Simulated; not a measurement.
# Ag2Gd2, r2SCAN +U: a self-consistent calculation at fixed positions

Program: an electronic-structure code (development build), plane waves with its own PAW datasets. The cell matches entry 1509358 of the Crystallography Open Database, at 1.026 times its volume per atom.

## Input

Lengths are in Å, energies in eV and positions fractional. Keys for the starting density, mixing and convergence are left out.

```yaml
crystal:
  lattice:
    - [3.69174893, 3.69174893, 0.0]
    - [0.0, 3.69174893, 3.69174893]
    - [3.69174893, 0.0, 3.69174893]
  atoms:
    - { symbol: Ag, position: [0.0, 0.0, 0.0] }
    - { symbol: Ag, position: [0.5, 0.5, 0.5] }
    - { symbol: Gd, position: [0.25, 0.25, 0.25], spin: 7.0 }
    - { symbol: Gd, position: [0.75, 0.75, 0.75], spin: 7.0 }
kpoints:
  mp_grid: { grid: [4, 4, 4], shift: [0.0, 0.0, 0.0] }
magnetization:
  spin_polarized: true
scf:
  occupations: { method: gaussian, width: 0.0488 }
hamiltonian:
  pseudopotentials: { kind: paw }
  xc: r2scan
  hubbard:
    projectors: all-electron-ortho-atomic
    sites: [{ species: Gd, l: f, u_eff: 4.93 }]
basis:
  ecutwfc: 500
```

## Result

- Free energy: -33901.1643 eV per cell, -8475.2911 eV per atom (its zero depends on the PAW datasets)
- Energy extrapolated to zero smearing: -33901.1618 eV per cell
- Valence electrons: 74
- k-points at the start of the run: 8
- Spin: collinear
- Total spin moment of the cell: about 14.7 μB

Electrons near each atom are the smooth valence density's integral over a sphere (radii in Å: Ag 1.40, Gd 1.40). The spheres may overlap, only waves up to 11 Å⁻¹ are summed, and the values aren't ionic charges. The spin moments are the program's own, from other spheres that don't overlap.

| Atom | Electrons | Spin moment, μB |
|---|---|---|
| Ag 1 | 18.13 | -0.01 |
| Ag 2 | 18.13 | -0.01 |
| Gd 3 | 15.61 | 7.20 |
| Gd 4 | 15.61 | 7.20 |

Long-wave Fourier components of the smooth valence density, as its integral over the cell times exp(-iG·r), in electrons:

| h k l | d, Å | Re | Im |
|---|---|---|---|
| 1 0 1 | 3.692 | 4.70 | 0.00 |
| 1 1 0 | 3.692 | 4.70 | 0.00 |
| 0 1 1 | 3.692 | 4.70 | 0.00 |
| 0 1 -1 | 2.611 | 40.6 | 0.00 |
| 2 1 1 | 2.611 | 40.6 | 0.00 |
| 1 0 -1 | 2.611 | 40.6 | 0.00 |
| 1 1 2 | 2.611 | 40.6 | 0.00 |
| 1 2 1 | 2.611 | 40.6 | 0.00 |
| 1 -1 0 | 2.611 | 40.6 | 0.00 |
| 2 2 2 | 2.131 | 3.55 | 0.00 |
| 0 0 2 | 2.131 | 3.55 | 0.00 |
| 0 2 0 | 2.131 | 3.55 | 0.00 |
| 2 0 0 | 2.131 | 3.55 | 0.00 |
| 2 0 2 | 1.846 | 26.1 | 0.00 |

This state isn't known to be the ground state.
